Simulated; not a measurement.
# TaSe2Pb, PBE: a self-consistent calculation at fixed positions

Program: an electronic-structure code (development build), plane waves with its own PAW datasets. The cell is strained, with displaced atoms. It was generated, and needn't be a real material.

## Input

Lengths are in Å, energies in eV and positions fractional. Keys for the starting density, mixing and convergence are left out.

```yaml
crystal:
  lattice:
    - [3.455052, 0.092763, -0.053008]
    - [-1.64719, 2.875365, 0.071501]
    - [-0.144078, 0.141223, 9.389679]
  atoms:
    - { symbol: Ta, position: [0.332364, 0.677304, 0.50091] }
    - { symbol: Se, position: [0.009875, 0.012861, 0.308158] }
    - { symbol: Se, position: [0.00416, 0.025378, 0.690099] }
    - { symbol: Pb, position: [0.008996, 0.026185, 0.999433] }
kpoints:
  mp_grid: { grid: [6, 6, 2], shift: [0.0, 0.5, 0.0] }
magnetization:
  spin_polarized: false
scf:
  occupations: { method: fermi_dirac }
  lower_state_search: "off"
hamiltonian:
  pseudopotentials: { kind: paw }
  xc: pbe
basis:
  ecutwfc: 420
```

## Result

- Free energy: -32779.0852 eV per cell, -8194.7713 eV per atom (its zero depends on the PAW datasets)
- Energy extrapolated to zero smearing: -32779.0579 eV per cell
- Valence electrons: 59
- k-points at the start of the run: 36
- Spin: not polarised

Electrons near each atom are the smooth valence density's integral over a sphere (radii in Å: Ta 1.40, Se 1.40, Pb 1.40). The spheres may overlap, only waves up to 11 Å⁻¹ are summed, and the values aren't ionic charges.

| Atom | Electrons |
|---|---|
| Ta 1 | 11.13 |
| Se 2 | 15.14 |
| Se 3 | 15.16 |
| Pb 4 | 11.96 |

Long-wave Fourier components of the smooth valence density, as the integral over the cell of the density times exp(-iG·r), in electrons:

| h k l | d, Å | Re | Im |
|---|---|---|---|
| 0 0 1 | 9.383 | -10.1 | 0.05 |
| 0 0 2 | 4.691 | 0.16 | -0.25 |
| 0 0 3 | 3.128 | 21.2 | 0.54 |
| 1 0 0 | 3.044 | 26.2 | -7.16 |
| 0 1 0 | 2.917 | 25.5 | 1.90 |
| 1 0 -1 | 2.905 | 2.89 | 5.39 |
| 1 -1 0 | 2.901 | 24.8 | 7.53 |
| 1 0 1 | 2.885 | 2.20 | 5.31 |
| 0 1 1 | 2.811 | 2.73 | -5.71 |
| 1 -1 -1 | 2.805 | 3.89 | -4.64 |
| 0 1 -1 | 2.761 | 1.19 | -5.32 |
| 1 -1 1 | 2.738 | 1.47 | -4.71 |
| 1 0 -2 | 2.567 | -10.9 | -4.21 |
| 1 0 2 | 2.540 | -10.5 | -4.31 |

This state isn't known to be the ground state.
